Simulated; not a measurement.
# BaMnO3, HSE06: a self-consistent calculation at fixed positions

Program: an electronic-structure code (development build), plane waves with its own PAW datasets. The cell is a known structure type with other elements put in, at an estimated volume. It was generated, and needn't be a real material.

## Input

Lengths are in Å, energies in eV and positions fractional. Keys for the starting density, mixing and convergence are left out.

```yaml
crystal:
  lattice:
    - [4.04039358, 0.0, 0.0]
    - [0.01022151, 4.04038445, 0.0]
    - [0.01022151, 0.01020122, 4.04036416]
  atoms:
    - { symbol: Ba, position: [0.0, 0.0, 0.0] }
    - { symbol: Mn, position: [0.487, 0.487, 0.487], spin: 4.5 }
    - { symbol: O, position: [0.5092, 0.5092, 0.0189] }
    - { symbol: O, position: [0.0189, 0.5092, 0.5092] }
    - { symbol: O, position: [0.5092, 0.0189, 0.5092] }
kpoints:
  mp_grid: { grid: [5, 5, 5], shift: [0, 0, 0] }
magnetization:
  spin_polarized: true
scf:
  occupations: { method: fermi_dirac }
hamiltonian:
  pseudopotentials: { kind: paw }
  xc: hse06
basis:
  ecutwfc: 420
```

## Result

- Free energy: -11556.8934 eV per cell, -2311.3787 eV per atom (its zero depends on the PAW datasets)
- Energy extrapolated to zero smearing: -11556.8928 eV per cell
- Valence electrons: 43
- k-points at the start of the run: 19
- Spin: collinear
- Total spin moment of the cell: about 3.0 μB

Electrons near each atom are the smooth valence density's integral over a sphere (radii in Å: Ba 1.40, Mn 1.40, O 0.95). The spheres may overlap, only waves up to 11 Å⁻¹ are summed, and the values aren't ionic charges. The spin moments are the program's own, from other spheres that don't overlap.

| Atom | Electrons | Spin moment, μB |
|---|---|---|
| Ba 1 | 7.40 | 0.01 |
| Mn 2 | 14.90 | 2.86 |
| O 3 | 5.67 | -0.08 |
| O 4 | 5.67 | -0.08 |
| O 5 | 5.67 | -0.08 |

Long-wave Fourier components of the smooth valence density, as the integral over the cell of the density times exp(-iG·r), in electrons:

| h k l | d, Å | Re | Im |
|---|---|---|---|
| 0 0 1 | 4.040 | -11.5 | -1.00 |
| 1 0 0 | 4.040 | -11.5 | -1.00 |
| 0 1 0 | 4.040 | -11.5 | -1.00 |
| 1 0 1 | 2.861 | 8.54 | 2.70 |
| 0 1 1 | 2.861 | 8.54 | 2.70 |
| 1 1 0 | 2.861 | 8.54 | 2.70 |
| 1 0 -1 | 2.853 | 8.53 | 0.00 |
| 0 1 -1 | 2.853 | 8.53 | 0.00 |
| 1 -1 0 | 2.853 | 8.53 | 0.00 |
| 1 1 1 | 2.339 | 4.23 | -4.72 |
| 1 1 -1 | 2.331 | 4.25 | -1.58 |
| 1 -1 1 | 2.331 | 4.25 | -1.58 |
| 1 -1 -1 | 2.331 | 4.25 | 1.58 |
| 0 0 2 | 2.020 | 17.4 | -0.22 |

This state isn't known to be the ground state.
